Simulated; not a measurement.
# PPtGe3, PBE: a self-consistent calculation at fixed positions

Program: an electronic-structure code (development build), plane waves with its own PAW datasets. The cell is a known structure type with other elements put in, at an estimated volume. It was generated, and needn't be a real material.

## Input

Lengths are in Å, energies in eV and positions fractional. Keys for the starting density, mixing and convergence are left out.

```yaml
crystal:
  lattice:
    - [0.0, 4.199445, 0.0]
    - [4.199445, 0.0, 0.0]
    - [2.099723, 2.099723, -4.708733]
  atoms:
    - { symbol: P, position: [0.0, 0.0, 0.0] }
    - { symbol: Pt, position: [0.6479, 0.6479, 0.7042] }
    - { symbol: Ge, position: [0.4004, 0.4004, 0.1992] }
    - { symbol: Ge, position: [0.7537, 0.2537, 0.4926] }
    - { symbol: Ge, position: [0.2537, 0.7537, 0.4926] }
kpoints:
  mp_grid: { grid: [5, 5, 4], shift: [0.0, 0.0, 0.5] }
magnetization:
  spin_polarized: false
scf:
  occupations: { method: methfessel_paxton, width: 0.0118 }
  lower_state_search: "off"
hamiltonian:
  pseudopotentials: { kind: paw }
  xc: pbe
basis:
  ecutwfc: 420
```

## Result

- Free energy: -26160.6501 eV per cell, -5232.1300 eV per atom (its zero depends on the PAW datasets)
- Energy extrapolated to zero smearing: -26160.6500 eV per cell
- Valence electrons: 65
- k-points at the start of the run: 30
- Spin: not polarised

Electrons near each atom are the smooth valence density's integral over a sphere (radii in Å: P 1.39, Pt 1.40, Ge 1.40). The spheres may overlap, only waves up to 11 Å⁻¹ are summed, and the values aren't ionic charges.

| Atom | Electrons |
|---|---|
| P 1 | 4.08 |
| Pt 2 | 17.57 |
| Ge 3 | 13.39 |
| Ge 4 | 13.45 |
| Ge 5 | 13.45 |

Long-wave Fourier components of the smooth valence density, as its integral over the cell times exp(-iG·r), in electrons:

| h k l | d, Å | Re | Im |
|---|---|---|---|
| 0 0 1 | 4.709 | -20.6 | 1.63 |
| 0 1 0 | 3.835 | -14.0 | 4.08 |
| 0 1 1 | 3.835 | -14.0 | -4.08 |
| 1 0 0 | 3.835 | -14.0 | 4.08 |
| 1 0 1 | 3.835 | -14.0 | -4.08 |
| 1 1 1 | 2.970 | 2.84 | 0.00 |
| 1 -1 0 | 2.970 | 2.83 | 0.00 |
| 0 1 2 | 2.514 | 12.1 | 5.16 |
| 0 1 -1 | 2.514 | 12.1 | -5.16 |
| 1 0 2 | 2.514 | 12.1 | 5.16 |
| 1 0 -1 | 2.514 | 12.1 | -5.16 |
| 1 1 0 | 2.512 | 18.4 | -1.21 |
| 1 1 2 | 2.512 | 18.4 | 1.21 |
| 1 -1 1 | 2.512 | 18.4 | 1.21 |

This state isn't known to be the ground state.
